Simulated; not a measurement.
# TmPd2Si2, r2SCAN: a self-consistent calculation at fixed positions

Program: an electronic-structure code (development build), plane waves with its own PAW datasets. The cell is strained, with displaced atoms. It was generated, and needn't be a real material.

## Input

Lengths are in Å, energies in eV and positions fractional. Keys for the starting density, mixing and convergence are left out.

```yaml
crystal:
  lattice:
    - [0.001808, 3.959369, -0.000958]
    - [3.992923, 0.001808, -0.009388]
    - [2.008685, 1.981744, -4.805812]
  atoms:
    - { symbol: Tm, position: [0.988662, 0.963539, 0.050667] }
    - { symbol: Pd, position: [0.751315, 0.24363, 0.541002] }
    - { symbol: Pd, position: [0.263807, 0.771186, 0.4883] }
    - { symbol: Si, position: [0.395778, 0.365334, 0.235082] }
    - { symbol: Si, position: [0.643163, 0.603097, 0.770739] }
kpoints:
  mp_grid: { grid: [5, 5, 4], shift: [0.5, 0.0, 0.0] }
magnetization:
  spin_polarized: false
scf:
  occupations: { method: fermi_dirac, width: 0.0217 }
  lower_state_search: standard
hamiltonian:
  pseudopotentials: { kind: paw }
  xc: r2scan
basis:
  ecutwfc: 500
```

## Result

- Free energy: -28174.9691 eV per cell, -5634.9938 eV per atom (its zero depends on the PAW datasets)
- Energy extrapolated to zero smearing: -28174.9543 eV per cell
- Valence electrons: 67
- k-points at the start of the run: 51
- Spin: not polarised

Electrons near each atom are the smooth valence density's integral over a sphere (radii in Å: Tm 1.40, Pd 1.40, Si 1.40). The spheres may overlap, only waves up to 11 Å⁻¹ are summed, and the values aren't ionic charges.

| Atom | Electrons |
|---|---|
| Tm 1 | 20.96 |
| Pd 2 | 17.86 |
| Pd 3 | 17.85 |
| Si 4 | 4.07 |
| Si 5 | 4.21 |

Long-wave Fourier components of the smooth valence density, as its integral over the cell times exp(-iG·r), in electrons:

| h k l | d, Å | Re | Im |
|---|---|---|---|
| 0 0 1 | 4.801 | -10.5 | -3.36 |
| 0 1 1 | 3.693 | 16.9 | -2.07 |
| 0 1 0 | 3.681 | 16.8 | 3.61 |
| 1 0 1 | 3.661 | 10.9 | -3.42 |
| 1 0 0 | 3.660 | 13.9 | 1.60 |
| 1 1 1 | 2.813 | -4.78 | 3.78 |
| 1 -1 0 | 2.810 | -5.38 | -2.80 |
| 0 1 2 | 2.503 | 8.75 | -4.42 |
| 0 1 -1 | 2.491 | 7.58 | 7.14 |
| 1 0 2 | 2.490 | 17.8 | -8.87 |
| 1 0 -1 | 2.488 | 17.5 | 5.42 |
| 1 1 2 | 2.431 | 31.1 | -9.69 |
| 1 -1 -1 | 2.428 | 32.5 | 3.93 |
| 1 1 0 | 2.423 | 31.9 | 2.25 |

This state isn't known to be the ground state.
